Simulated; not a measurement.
# P2Pd2Sr, r2SCAN: a self-consistent calculation at fixed positions

Program: an electronic-structure code (development build), plane waves with its own PAW datasets. The cell matches entry 1538576 of the Crystallography Open Database, at 0.963 times its volume per atom.

## Input

Lengths are in Å, energies in eV and positions fractional. Keys for the starting density, mixing and convergence are left out.

```yaml
crystal:
  lattice:
    - [-2.09378548, 2.09378548, 4.79827896]
    - [2.09378548, -2.09378548, 4.79827896]
    - [2.09378548, 2.09378548, -4.79827896]
  atoms:
    - { symbol: P, position: [0.386, 0.386, 0.0] }
    - { symbol: P, position: [0.614, 0.614, 0.0] }
    - { symbol: Pd, position: [0.75, 0.25, 0.5] }
    - { symbol: Pd, position: [0.25, 0.75, 0.5] }
    - { symbol: Sr, position: [0.0, 0.0, 0.0] }
kpoints:
  mp_grid: { grid: [5, 5, 6], shift: [0.0, 0.0, 0.5] }
magnetization:
  spin_polarized: false
scf:
  occupations: { method: fermi_dirac }
  lower_state_search: "off"
hamiltonian:
  pseudopotentials: { kind: paw }
  xc: r2scan
basis:
  ecutwfc: 500
```

## Result

- Free energy: -19049.4378 eV per cell, -3809.8876 eV per atom (its zero depends on the PAW datasets)
- Energy extrapolated to zero smearing: -19049.4103 eV per cell
- Valence electrons: 56
- k-points at the start of the run: 45
- Spin: not polarised

Electrons near each atom are the smooth valence density's integral over a sphere (radii in Å: P 1.39, Pd 1.40, Sr 1.40). The spheres may overlap, only waves up to 11 Å⁻¹ are summed, and the values aren't ionic charges.

| Atom | Electrons |
|---|---|
| P 1 | 4.94 |
| P 2 | 4.94 |
| Pd 3 | 17.55 |
| Pd 4 | 17.55 |
| Sr 5 | 8.17 |

Long-wave Fourier components of the smooth valence density, as its integral over the cell times exp(-iG·r), in electrons:

| h k l | d, Å | Re | Im |
|---|---|---|---|
| 1 1 -1 | 4.798 | -22.1 | 0.00 |
| 0 1 0 | 3.838 | 1.92 | 0.00 |
| 0 1 -1 | 3.838 | 1.92 | 0.00 |
| 1 0 0 | 3.838 | 1.92 | 0.00 |
| 1 0 -1 | 3.838 | 1.92 | 0.00 |
| 0 0 1 | 2.961 | -15.2 | 0.00 |
| 1 -1 0 | 2.961 | -15.2 | 0.00 |
| 1 2 -2 | 2.542 | 4.88 | 0.00 |
| 1 2 -1 | 2.542 | 4.87 | 0.00 |
| 2 1 -2 | 2.542 | 4.88 | 0.00 |
| 2 1 -1 | 2.542 | 4.87 | 0.00 |
| 0 2 -1 | 2.520 | 23.9 | 0.00 |
| 1 1 0 | 2.520 | 23.9 | 0.00 |
| 1 1 -2 | 2.520 | 23.9 | 0.00 |

This state isn't known to be the ground state.
